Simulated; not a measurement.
# Ho2Pt6, PBE: a self-consistent calculation at fixed positions

Program: an electronic-structure code (development build), plane waves with its own PAW datasets. The cell is strained, with displaced atoms. It was generated, and needn't be a real material.

## Input

Lengths are in Å, energies in eV and positions fractional. Keys for the starting density, mixing and convergence are left out.

```yaml
crystal:
  lattice:
    - [8.372752, -0.003286, 0.011964]
    - [-0.001643, 4.148233, -0.004851]
    - [0.005982, -0.004851, 4.161874]
  atoms:
    - { symbol: Ho, position: [0.983083, 0.995721, 0.001549], spin: 4.0 }
    - { symbol: Ho, position: [0.521167, 0.968953, 0.019084], spin: 4.0 }
    - { symbol: Pt, position: [0.993241, 0.463933, 0.520438] }
    - { symbol: Pt, position: [0.517541, 0.512185, 0.473219] }
    - { symbol: Pt, position: [0.25091, 0.976606, 0.500202] }
    - { symbol: Pt, position: [0.754267, 0.025034, 0.483783] }
    - { symbol: Pt, position: [0.254676, 0.498393, 0.035162] }
    - { symbol: Pt, position: [0.75692, 0.512467, 0.018188] }
kpoints:
  mp_grid: { grid: [2, 4, 4], shift: [0.5, 0.5, 0.0] }
magnetization:
  spin_polarized: true
scf:
  occupations: { method: fermi_dirac }
hamiltonian:
  pseudopotentials: { kind: paw }
  xc: pbe
basis:
  ecutwfc: 420
```

## Result

- Free energy: -97782.9976 eV per cell, -12222.8747 eV per atom (its zero depends on the PAW datasets)
- Energy extrapolated to zero smearing: -97782.8799 eV per cell
- Valence electrons: 150
- k-points at the start of the run: 16
- Spin: collinear
- Total spin moment of the cell: about 8.0 μB

Electrons near each atom are the smooth valence density's integral over a sphere (radii in Å: Ho 1.40, Pt 1.40). The spheres may overlap, only waves up to 11 Å⁻¹ are summed, and the values aren't ionic charges. The spin moments are the program's own, from other spheres that don't overlap.

| Atom | Electrons | Spin moment, μB |
|---|---|---|
| Ho 1 | 19.06 | 3.83 |
| Ho 2 | 19.07 | 3.82 |
| Pt 3 | 16.96 | 0.04 |
| Pt 4 | 16.97 | 0.05 |
| Pt 5 | 16.83 | 0.03 |
| Pt 6 | 17.07 | 0.04 |
| Pt 7 | 16.84 | 0.04 |
| Pt 8 | 17.07 | 0.04 |

Long-wave Fourier components of the smooth valence density, as its integral over the cell times exp(-iG·r), in electrons:

| h k l | d, Å | Re | Im |
|---|---|---|---|
| 1 0 0 | 8.373 | 0.74 | 7.19 |
| 2 0 0 | 4.186 | 3.79 | 0.22 |
| 0 0 1 | 4.162 | 4.83 | -8.60 |
| 0 1 0 | 4.148 | 4.81 | 2.37 |
| 1 0 1 | 3.731 | 0.35 | 7.52 |
| 1 0 -1 | 3.723 | -0.47 | -3.45 |
| 1 -1 0 | 3.718 | -1.66 | 8.18 |
| 1 1 0 | 3.716 | 2.96 | -4.73 |
| 2 0 1 | 2.956 | 4.60 | 4.16 |
| 2 -1 0 | 2.948 | 3.98 | -0.66 |
| 2 0 -1 | 2.947 | 5.80 | -0.97 |
| 2 1 0 | 2.946 | 5.98 | 0.57 |
| 0 1 -1 | 2.942 | 4.32 | 4.11 |
| 0 1 1 | 2.935 | 5.66 | 6.54 |

This state isn't known to be the ground state. An open f shell has many self-consistent states, and a run often ends in a higher one.
